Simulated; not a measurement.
# K2Er2Te4, PBE: a self-consistent calculation at fixed positions

Program: an electronic-structure code (development build), plane waves with its own PAW datasets. The cell is disordered. It was generated, and needn't be a real material.

## Input

Lengths are in Å, energies in eV and positions fractional. Keys for the starting density, mixing and convergence are left out.

```yaml
crystal:
  lattice:
    - [7.200308, 0.65211, -1.94961]
    - [-0.337461, 6.851305, 0.582198]
    - [0.046528, -0.786002, 5.688897]
  atoms:
    - { symbol: K, position: [0.769963, 0.147723, 0.408259] }
    - { symbol: K, position: [0.578612, 0.543922, 0.767333] }
    - { symbol: Er, position: [0.255454, 0.67664, 0.206295] }
    - { symbol: Er, position: [0.251968, 0.169759, 0.42082] }
    - { symbol: Te, position: [0.804818, 0.666025, 0.337973] }
    - { symbol: Te, position: [0.406193, 0.160645, 0.966073] }
    - { symbol: Te, position: [0.986904, 0.326004, 0.941873] }
    - { symbol: Te, position: [0.888481, 0.903593, 0.910901] }
kpoints:
  mp_grid: { grid: [3, 3, 3], shift: [0.0, 0.5, 0.5] }
magnetization:
  spin_polarized: false
scf:
  occupations: { method: fermi_dirac }
  lower_state_search: "off"
hamiltonian:
  pseudopotentials: { kind: paw }
  xc: pbe
basis:
  ecutwfc: 420
```

## Result

- Free energy: -55170.9802 eV per cell, -6896.3725 eV per atom (its zero depends on the PAW datasets)
- Energy extrapolated to zero smearing: -55170.3530 eV per cell
- Valence electrons: 126
- k-points at the start of the run: 14
- Spin: not polarised

Electrons near each atom are the smooth valence density's integral over a sphere (radii in Å: K 1.40, Er 1.40, Te 1.40). The spheres may overlap, only waves up to 11 Å⁻¹ are summed, and the values aren't ionic charges.

| Atom | Electrons |
|---|---|
| K 1 | 7.90 |
| K 2 | 7.89 |
| Er 3 | 19.91 |
| Er 4 | 19.99 |
| Te 5 | 14.05 |
| Te 6 | 14.16 |
| Te 7 | 14.11 |
| Te 8 | 14.04 |

Long-wave Fourier components of the smooth valence density, as its integral over the cell times exp(-iG·r), in electrons:

| h k l | d, Å | Re | Im |
|---|---|---|---|
| 1 0 0 | 7.226 | 11.4 | -12.4 |
| 0 1 0 | 6.875 | 3.54 | -8.04 |
| 0 0 1 | 5.535 | 13.4 | -20.7 |
| 1 0 -1 | 5.083 | 25.1 | 2.29 |
| 1 1 0 | 4.990 | -14.8 | 1.03 |
| 1 -1 0 | 4.971 | 16.2 | -7.86 |
| 0 1 -1 | 4.421 | -15.2 | -2.74 |
| 0 1 1 | 4.210 | 13.6 | 7.31 |
| 1 1 -1 | 4.185 | 3.28 | 10.0 |
| 1 -1 -1 | 3.995 | -10.5 | -4.26 |
| 1 0 1 | 3.927 | -12.0 | -1.10 |
| 2 0 0 | 3.613 | -26.5 | 27.4 |
| 2 0 -1 | 3.469 | 30.0 | -26.9 |
| 1 -1 1 | 3.460 | -12.9 | 20.8 |

This state isn't known to be the ground state.
